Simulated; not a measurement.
# Ba2Ga2H2Sn2, r2SCAN: a self-consistent calculation at fixed positions

Program: an electronic-structure code (development build), plane waves with its own PAW datasets. The cell is strained, with displaced atoms. It was generated, and needn't be a real material.

## Input

Lengths are in Å, energies in eV and positions fractional. Keys for the starting density, mixing and convergence are left out.

```yaml
crystal:
  lattice:
    - [4.820887, -0.087504, -5.188827]
    - [-2.415058, 4.081957, 0.06124]
    - [4.706471, 0.010789, 5.090371]
  atoms:
    - { symbol: Ba, position: [0.004548, 0.975323, 0.998859] }
    - { symbol: Ba, position: [0.489734, 0.993922, 0.512997] }
    - { symbol: Ga, position: [0.04542, 0.318866, 0.603226] }
    - { symbol: Ga, position: [0.578853, 0.368873, 0.11579] }
    - { symbol: H, position: [0.416231, 0.352635, 0.289273] }
    - { symbol: H, position: [0.902168, 0.307841, 0.757426] }
    - { symbol: Sn, position: [0.469152, 0.661899, 0.895484] }
    - { symbol: Sn, position: [0.966398, 0.663885, 0.393716] }
kpoints:
  mp_grid: { grid: [3, 5, 3], shift: [0.5, 0.0, 0.5] }
magnetization:
  spin_polarized: false
scf:
  occupations: { method: cold, width: 0.0106 }
  lower_state_search: "off"
hamiltonian:
  pseudopotentials: { kind: paw }
  xc: r2scan
basis:
  ecutwfc: 500
```

## Result

- Free energy: -31622.9357 eV per cell, -3952.8670 eV per atom (its zero depends on the PAW datasets)
- Energy extrapolated to zero smearing: -31622.9357 eV per cell
- Valence electrons: 76
- k-points at the start of the run: 23
- Spin: not polarised

Electrons near each atom are the smooth valence density's integral over a sphere (radii in Å: Ba 1.40, Ga 1.40, H 0.66, Sn 1.40). The spheres may overlap, only waves up to 11 Å⁻¹ are summed, and the values aren't ionic charges.

| Atom | Electrons |
|---|---|
| Ba 1 | 7.34 |
| Ba 2 | 7.37 |
| Ga 3 | 12.17 |
| Ga 4 | 12.04 |
| H 5 | 0.66 |
| H 6 | 0.72 |
| Sn 7 | 12.32 |
| Sn 8 | 12.35 |

Long-wave Fourier components of the smooth valence density, as the integral over the cell of the density times exp(-iG·r), in electrons:

| h k l | d, Å | Re | Im |
|---|---|---|---|
| 1 0 0 | 6.419 | 0.83 | 1.85 |
| 0 0 1 | 6.363 | -0.68 | -0.14 |
| 1 0 -1 | 5.138 | -27.6 | 2.95 |
| 1 -1 0 | 4.349 | 1.38 | -0.91 |
| 0 1 -1 | 4.262 | -2.77 | -0.12 |
| 1 -1 1 | 4.137 | -6.88 | -1.47 |
| 1 0 1 | 4.080 | -13.3 | 3.95 |
| 0 1 0 | 4.062 | -12.6 | -0.08 |
| 2 -1 0 | 3.267 | 7.25 | 0.70 |
| 1 -1 -1 | 3.215 | 37.3 | -1.61 |
| 2 0 0 | 3.209 | 37.2 | -4.63 |
| 0 0 2 | 3.181 | 13.7 | -1.83 |
| 0 1 -2 | 3.180 | 33.0 | 1.66 |
| 2 0 -1 | 3.169 | -0.31 | -4.41 |

This state isn't known to be the ground state.
